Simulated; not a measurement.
# Sc2Fe4, PBE: a self-consistent calculation at fixed positions

Program: an electronic-structure code (development build), plane waves with its own PAW datasets. The cell matches entry 1523284 of the Crystallography Open Database, at 1.041 times its volume per atom.

## Input

Lengths are in Å, energies in eV and positions fractional. Keys for the starting density, mixing and convergence are left out.

```yaml
crystal:
  lattice:
    - [0.0, 3.567406, 3.567406]
    - [3.567406, 0.0, 3.567406]
    - [3.567406, 3.567406, 0.0]
  atoms:
    - { symbol: Sc, position: [0.0, 0.0, 0.0] }
    - { symbol: Sc, position: [0.25, 0.25, 0.25] }
    - { symbol: Fe, position: [0.625, 0.625, 0.625] }
    - { symbol: Fe, position: [0.125, 0.625, 0.625] }
    - { symbol: Fe, position: [0.625, 0.625, 0.125] }
    - { symbol: Fe, position: [0.625, 0.125, 0.625] }
kpoints:
  mp_grid: { grid: [5, 5, 5], shift: [0.0, 0.0, 0.0] }
magnetization:
  spin_polarized: false
scf:
  occupations: { method: fermi_dirac }
  lower_state_search: "off"
hamiltonian:
  pseudopotentials: { kind: paw }
  xc: pbe
basis:
  ecutwfc: 420
```

## Result

- Free energy: -22194.0793 eV per cell, -3699.0132 eV per atom (its zero depends on the PAW datasets)
- Energy extrapolated to zero smearing: -22193.8713 eV per cell
- Valence electrons: 86
- k-points at the start of the run: 10
- Spin: not polarised

Electrons near each atom are the smooth valence density's integral over a sphere (radii in Å: Sc 1.40, Fe 1.40). The spheres may overlap, only waves up to 11 Å⁻¹ are summed, and the values aren't ionic charges.

| Atom | Electrons |
|---|---|
| Sc 1 | 9.57 |
| Sc 2 | 9.57 |
| Fe 3 | 15.80 |
| Fe 4 | 15.80 |
| Fe 5 | 15.80 |
| Fe 6 | 15.80 |

Long-wave Fourier components of the smooth valence density, as its integral over the cell times exp(-iG·r), in electrons:

| h k l | d, Å | Re | Im |
|---|---|---|---|
| 0 0 1 | 4.119 | -10.8 | 10.8 |
| 0 1 0 | 4.119 | -10.8 | 10.8 |
| 1 0 0 | 4.119 | -10.8 | 10.8 |
| 1 1 1 | 4.119 | -10.8 | -10.8 |
| 0 1 -1 | 2.522 | 10.6 | 0.00 |
| 1 0 -1 | 2.522 | 10.6 | 0.00 |
| 1 1 2 | 2.522 | 10.6 | 0.00 |
| 1 2 1 | 2.522 | 10.6 | 0.00 |
| 1 -1 0 | 2.522 | 10.6 | 0.00 |
| 2 1 1 | 2.522 | 10.6 | 0.00 |
| 0 1 2 | 2.151 | 17.1 | 17.1 |
| 0 2 1 | 2.151 | 17.1 | 17.1 |
| 1 0 2 | 2.151 | 17.1 | 17.1 |
| 1 1 -1 | 2.151 | 17.1 | -17.1 |

This state isn't known to be the ground state.
